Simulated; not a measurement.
# TeC4N4Cl2, BLYP: a self-consistent calculation at fixed positions

Program: an electronic-structure code (development build), plane waves with its own PAW datasets. The system is an isolated atom, molecule or cluster in a periodic box.

## Input

Lengths are in Å, energies in eV and positions fractional. Keys for the starting density, mixing and convergence are left out.

```yaml
crystal:
  lattice:
    - [13.013068, 0.0, 0.0]
    - [0.0, 14.801919, 0.0]
    - [0.0, 0.0, 14.811321]
  atoms:
    - { symbol: Te, position: [0.504321637, 0.500057358, 0.499730953] }
    - { symbol: C, position: [0.534114955, 0.508865211, 0.354141251] }
    - { symbol: "N", position: [0.562727666, 0.508387166, 0.281894332] }
    - { symbol: C, position: [0.457558694, 0.643348883, 0.502317237] }
    - { symbol: "N", position: [0.433838929, 0.717926624, 0.508422384] }
    - { symbol: C, position: [0.464815307, 0.489146461, 0.649235767] }
    - { symbol: "N", position: [0.43875654, 0.483012948, 0.718105668] }
    - { symbol: C, position: [0.54120285, 0.352130514, 0.497269722] }
    - { symbol: "N", position: [0.568313292, 0.282073376, 0.499999389] }
    - { symbol: Cl, position: [0.679151188, 0.527853879, 0.541674875] }
    - { symbol: Cl, position: [0.320848812, 0.455109076, 0.46096519] }
kpoints:
  mp_grid: { grid: [1, 1, 1], shift: [0.0, 0.0, 0.0] }
magnetization:
  spin_polarized: false
scf:
  occupations: { method: gaussian, width: 0.0784 }
  lower_state_search: "off"
hamiltonian:
  pseudopotentials: { kind: paw }
  xc: blyp
basis:
  ecutwfc: 420
```

## Result

- Free energy: -11706.0870 eV per cell, -1064.1897 eV per atom (its zero depends on the PAW datasets)
- Energy extrapolated to zero smearing: -11706.0870 eV per cell
- Valence electrons: 66
- k-points at the start of the run: 1
- Spin: not polarised

Electrons near each atom are the smooth valence density's integral over a sphere (radii in Å: Te 1.40, C 1.06, N 1.02, Cl 1.28). The spheres may overlap, only waves up to 11 Å⁻¹ are summed, and the values aren't ionic charges.

| Atom | Electrons |
|---|---|
| Te 1 | 14.04 |
| C 2 | 4.71 |
| N 3 | 5.24 |
| C 4 | 4.64 |
| N 5 | 5.19 |
| C 6 | 4.90 |
| N 7 | 5.41 |
| C 8 | 4.84 |
| N 9 | 5.35 |
| Cl 10 | 6.12 |
| Cl 11 | 6.07 |

Long-wave Fourier components of the smooth valence density, as the integral over the cell of the density times exp(-iG·r), in electrons:

| h k l | d, Å | Re | Im |
|---|---|---|---|
| 0 0 1 | 14.811 | -52.7 | 0.40 |
| 0 1 0 | 14.802 | -52.8 | -1.13 |
| 1 0 0 | 13.013 | -54.1 | 0.40 |
| 0 1 1 | 10.470 | 40.1 | 0.66 |
| 0 1 -1 | 10.470 | 40.0 | 1.05 |
| 1 0 1 | 9.776 | 44.5 | -0.70 |
| 1 0 -1 | 9.776 | 40.2 | -0.04 |
| 1 1 0 | 9.773 | 45.0 | 0.19 |
| 1 -1 0 | 9.773 | 40.1 | -1.13 |
| 1 1 1 | 8.157 | -36.7 | 0.26 |
| 1 1 -1 | 8.157 | -31.6 | -0.25 |
| 1 -1 1 | 8.157 | -30.3 | 0.86 |
| 1 -1 -1 | 8.157 | -26.9 | 0.84 |
| 0 0 2 | 7.406 | 30.7 | -0.56 |

This state isn't known to be the ground state.
